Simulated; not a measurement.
# LiCl, a composed functional: a self-consistent calculation at fixed positions

Program: an electronic-structure code (development build), plane waves with its own PAW datasets. The cell is a known structure type with other elements put in, at an estimated volume. It was generated, and needn't be a real material.

## Input

Lengths are in Å, energies in eV and positions fractional. Keys for the starting density, mixing and convergence are left out.

```yaml
crystal:
  lattice:
    - [0.0, 2.634002, 2.634002]
    - [2.634002, 0.0, 2.634002]
    - [2.634002, 2.634002, 0.0]
  atoms:
    - { symbol: Li, position: [0.0, 0.0, 0.0] }
    - { symbol: Cl, position: [0.5, 0.5, 0.5] }
kpoints:
  mp_grid: { grid: [4, 4, 4], shift: [0, 0, 0] }
magnetization:
  spin_polarized: false
scf:
  occupations: { method: methfessel_paxton, width: 0.033 }
hamiltonian:
  pseudopotentials: { kind: paw }
  xc: { exchange: pbe, correlation: pbe, exx: { coeff: 0.153 } }
basis:
  ecutwfc: 420
```

## Result

The hybrid ran on the mesh above. Its free energy and density were then corrected to a 6×6×6 mesh, by adding the change that a PBE run showed between the two meshes.

- Free energy: -1288.4851 eV per cell, -644.2425 eV per atom (its zero depends on the PAW datasets)
- Valence electrons: 10
- k-points at the start of the run: 8
- Spin: not polarised

Electrons near each atom are the smooth valence density's integral over a sphere (radii in Å: Li 1.40, Cl 1.28). The spheres may overlap, only waves up to 11 Å⁻¹ are summed, and the values aren't ionic charges.

| Atom | Electrons |
|---|---|
| Li 1 | 2.53 |
| Cl 2 | 6.26 |

Long-wave Fourier components of the smooth valence density, as its integral over the cell times exp(-iG·r), in electrons:

| h k l | d, Å | Re | Im |
|---|---|---|---|
| 0 0 1 | 3.042 | -1.80 | 0.00 |
| 0 1 0 | 3.042 | -1.80 | 0.00 |
| 1 0 0 | 3.042 | -1.80 | 0.00 |
| 1 1 1 | 3.042 | -1.80 | 0.00 |
| 0 1 1 | 2.634 | 4.55 | 0.00 |
| 1 0 1 | 2.634 | 4.55 | 0.00 |
| 1 1 0 | 2.634 | 4.55 | 0.00 |
| 0 1 -1 | 1.863 | 2.46 | 0.00 |
| 1 0 -1 | 1.863 | 2.46 | 0.00 |
| 1 1 2 | 1.863 | 2.46 | 0.00 |
| 1 2 1 | 1.863 | 2.46 | 0.00 |
| 1 -1 0 | 1.863 | 2.46 | 0.00 |
| 2 1 1 | 1.863 | 2.46 | 0.00 |
| 0 1 2 | 1.588 | 0.91 | 0.00 |

This state isn't known to be the ground state.
